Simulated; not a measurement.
# Ba4Sb4Zn2, PBE: a self-consistent calculation at fixed positions

Program: an electronic-structure code (development build), plane waves with its own PAW datasets. The cell is strained, with displaced atoms. It was generated, and needn't be a real material.

## Input

Lengths are in Å, energies in eV and positions fractional. Keys for the starting density, mixing and convergence are left out.

```yaml
crystal:
  lattice:
    - [0.03765, -0.016006, 6.955426]
    - [6.894045, -3.570542, 3.524212]
    - [6.878885, 3.614739, -3.447755]
  atoms:
    - { symbol: Ba, position: [0.306749, 0.060811, 0.664117] }
    - { symbol: Ba, position: [0.710712, 0.932459, 0.344375] }
    - { symbol: Ba, position: [0.203225, 0.653535, 0.068022] }
    - { symbol: Ba, position: [0.806195, 0.338129, 0.937796] }
    - { symbol: Sb, position: [0.289774, 0.810389, 0.404378] }
    - { symbol: Sb, position: [0.708309, 0.178472, 0.600907] }
    - { symbol: Sb, position: [0.202189, 0.396139, 0.823226] }
    - { symbol: Sb, position: [0.802124, 0.589306, 0.187736] }
    - { symbol: Zn, position: [0.243089, 0.504917, 0.494833] }
    - { symbol: Zn, position: [0.743025, 0.509886, 0.493833] }
kpoints:
  mp_grid: { grid: [4, 3, 3], shift: [0.0, 0.5, 0.5] }
magnetization:
  spin_polarized: false
scf:
  occupations: { method: fermi_dirac, width: 0.0794 }
  lower_state_search: "off"
hamiltonian:
  pseudopotentials: { kind: paw }
  xc: pbe
basis:
  ecutwfc: 420
```

## Result

- Free energy: -56382.8893 eV per cell, -5638.2889 eV per atom (its zero depends on the PAW datasets)
- Energy extrapolated to zero smearing: -56382.8850 eV per cell
- Valence electrons: 124
- k-points at the start of the run: 19
- Spin: not polarised

Electrons near each atom are the smooth valence density's integral over a sphere (radii in Å: Ba 1.40, Sb 1.40, Zn 1.40). The spheres may overlap, only waves up to 11 Å⁻¹ are summed, and the values aren't ionic charges.

| Atom | Electrons |
|---|---|
| Ba 1 | 7.36 |
| Ba 2 | 7.37 |
| Ba 3 | 7.37 |
| Ba 4 | 7.37 |
| Sb 5 | 13.25 |
| Sb 6 | 13.21 |
| Sb 7 | 13.22 |
| Sb 8 | 13.24 |
| Zn 9 | 11.28 |
| Zn 10 | 11.27 |

Long-wave Fourier components of the smooth valence density, as its integral over the cell times exp(-iG·r), in electrons:

| h k l | d, Å | Re | Im |
|---|---|---|---|
| 0 1 1 | 6.886 | 27.3 | -0.08 |
| 0 0 1 | 6.376 | -26.7 | -0.81 |
| 0 1 0 | 6.343 | -27.3 | 0.45 |
| 1 1 0 | 6.236 | -1.10 | 0.48 |
| 1 0 -1 | 6.181 | 1.01 | 0.20 |
| 1 1 -1 | 5.004 | -1.53 | 0.02 |
| 1 0 0 | 4.980 | 1.65 | -0.05 |
| 1 1 1 | 4.059 | -21.7 | -1.33 |
| 1 2 0 | 4.054 | 22.3 | 3.07 |
| 1 0 -2 | 4.041 | -22.2 | -1.95 |
| 1 -1 -1 | 4.012 | 21.7 | 0.06 |
| 0 1 2 | 3.877 | -18.7 | -0.78 |
| 0 2 1 | 3.855 | -17.8 | 1.16 |
| 1 2 1 | 3.851 | -0.72 | -0.52 |

This state isn't known to be the ground state.
